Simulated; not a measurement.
# Ge4Ce4Ba2, PBE: a self-consistent calculation at fixed positions

Program: an electronic-structure code (development build), plane waves with its own PAW datasets. The cell is a known structure type with other elements put in, then strained and with its atoms displaced. It was generated, and needn't be a real material.

## Input

Lengths are in Å, energies in eV and positions fractional. Keys for the starting density, mixing and convergence are left out.

```yaml
crystal:
  lattice:
    - [8.123549, -0.039381, -0.041764]
    - [-0.039381, 8.182693, -0.00269]
    - [-0.024616, -0.001586, 4.81867]
  atoms:
    - { symbol: Ge, position: [0.378283, 0.890827, 0.986444] }
    - { symbol: Ge, position: [0.096749, 0.408184, 0.984362] }
    - { symbol: Ge, position: [0.644094, 0.138318, 0.995454] }
    - { symbol: Ge, position: [0.882848, 0.609372, 0.976987] }
    - { symbol: Ce, position: [0.168926, 0.680969, 0.51669] }
    - { symbol: Ce, position: [0.310604, 0.177729, 0.496818] }
    - { symbol: Ce, position: [0.806177, 0.325371, 0.533974] }
    - { symbol: Ce, position: [0.662811, 0.815323, 0.522193] }
    - { symbol: Ba, position: [0.010668, 0.997705, 0.988617] }
    - { symbol: Ba, position: [0.482264, 0.525439, 0.014838] }
kpoints:
  mp_grid: { grid: [3, 3, 4], shift: [0.0, 0.0, 0.5] }
magnetization:
  spin_polarized: false
scf:
  occupations: { method: fermi_dirac }
  lower_state_search: "off"
hamiltonian:
  pseudopotentials: { kind: paw }
  xc: pbe
basis:
  ecutwfc: 420
```

## Result

- Free energy: -55384.6622 eV per cell, -5538.4662 eV per atom (its zero depends on the PAW datasets)
- Energy extrapolated to zero smearing: -55384.0244 eV per cell
- Valence electrons: 124
- k-points at the start of the run: 18
- Spin: not polarised

Electrons near each atom are the smooth valence density's integral over a sphere (radii in Å: Ge 1.40, Ce 1.40, Ba 1.40). The spheres may overlap, only waves up to 11 Å⁻¹ are summed, and the values aren't ionic charges.

| Atom | Electrons |
|---|---|
| Ge 1 | 12.84 |
| Ge 2 | 12.94 |
| Ge 3 | 12.79 |
| Ge 4 | 12.96 |
| Ce 5 | 9.26 |
| Ce 6 | 9.23 |
| Ce 7 | 9.26 |
| Ce 8 | 9.24 |
| Ba 9 | 7.45 |
| Ba 10 | 7.46 |

Long-wave Fourier components of the smooth valence density, as its integral over the cell times exp(-iG·r), in electrons:

| h k l | d, Å | Re | Im |
|---|---|---|---|
| 0 1 0 | 8.182 | -2.83 | 1.29 |
| 1 0 0 | 8.123 | 2.37 | 0.99 |
| 1 -1 0 | 5.793 | -24.1 | -1.03 |
| 1 1 0 | 5.737 | -16.0 | -2.34 |
| 0 0 1 | 4.819 | 28.7 | 7.68 |
| 1 0 -1 | 4.163 | 4.72 | -1.08 |
| 0 1 -1 | 4.153 | -0.68 | 1.16 |
| 0 1 1 | 4.151 | -2.85 | -0.93 |
| 1 0 1 | 4.126 | 1.10 | 3.97 |
| 0 2 0 | 4.091 | 0.23 | -2.39 |
| 2 0 0 | 4.061 | -3.59 | -1.31 |
| 1 -1 -1 | 3.717 | -13.7 | 4.08 |
| 1 1 -1 | 3.704 | -7.85 | 2.16 |
| 1 -1 1 | 3.692 | -13.3 | -2.92 |

This state isn't known to be the ground state.
